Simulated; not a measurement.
# WI6, PBE: a self-consistent calculation at fixed positions

Program: an electronic-structure code (development build), plane waves with its own PAW datasets. The cell is a known structure type with other elements put in, then strained and with its atoms displaced. It was generated, and needn't be a real material.

## Input

Lengths are in Å, energies in eV and positions fractional. Keys for the starting density, mixing and convergence are left out.

```yaml
crystal:
  lattice:
    - [3.432888, 6.235942, -0.086506]
    - [-3.517077, 6.284548, -0.192963]
    - [-3.39179, 1.963689, 6.451895]
  atoms:
    - { symbol: W, position: [0.014404, 0.958574, 0.04596] }
    - { symbol: I, position: [0.395642, 0.818957, 0.244405] }
    - { symbol: I, position: [0.776576, 0.14152, 0.240387] }
    - { symbol: I, position: [0.095266, 0.544518, 0.235634] }
    - { symbol: I, position: [0.676982, 0.122926, 0.804556] }
    - { symbol: I, position: [0.229156, 0.856222, 0.771879] }
    - { symbol: I, position: [0.922862, 0.44396, 0.782245] }
kpoints:
  mp_grid: { grid: [3, 4, 3], shift: [0.0, 0.0, 0.5] }
magnetization:
  spin_polarized: false
scf:
  occupations: { method: fermi_dirac, width: 0.0297 }
  lower_state_search: "off"
hamiltonian:
  pseudopotentials: { kind: paw }
  xc: pbe
basis:
  ecutwfc: 420
```

## Result

- Free energy: -55460.8446 eV per cell, -7922.9778 eV per atom (its zero depends on the PAW datasets)
- Energy extrapolated to zero smearing: -55460.8443 eV per cell
- Valence electrons: 116
- k-points at the start of the run: 19
- Spin: not polarised

Electrons near each atom are the smooth valence density's integral over a sphere (radii in Å: W 1.40, I 1.40). The spheres may overlap, only waves up to 11 Å⁻¹ are summed, and the values aren't ionic charges.

| Atom | Electrons |
|---|---|
| W 1 | 12.82 |
| I 2 | 15.15 |
| I 3 | 15.19 |
| I 4 | 15.22 |
| I 5 | 15.26 |
| I 6 | 15.13 |
| I 7 | 15.08 |

Long-wave Fourier components of the smooth valence density, as its integral over the cell times exp(-iG·r), in electrons:

| h k l | d, Å | Re | Im |
|---|---|---|---|
| 0 0 1 | 6.545 | 24.3 | -4.39 |
| 1 1 0 | 6.038 | 25.3 | 1.57 |
| 1 0 0 | 5.781 | 22.6 | 1.57 |
| 0 1 1 | 5.754 | 21.8 | 0.89 |
| 0 1 0 | 5.300 | 17.4 | 5.04 |
| 1 1 1 | 5.172 | 20.8 | 1.40 |
| 1 0 -1 | 5.135 | 19.0 | 0.15 |
| 1 1 -1 | 3.948 | 1.70 | 5.85 |
| 1 0 1 | 3.818 | 3.59 | 4.29 |
| 0 1 2 | 3.739 | 8.42 | -2.75 |
| 1 2 1 | 3.596 | -21.1 | 2.51 |
| 2 1 0 | 3.555 | -24.0 | 6.96 |
| 1 -1 -1 | 3.474 | -23.5 | 1.08 |
| 0 1 -1 | 3.377 | 1.15 | -0.74 |

This state isn't known to be the ground state.
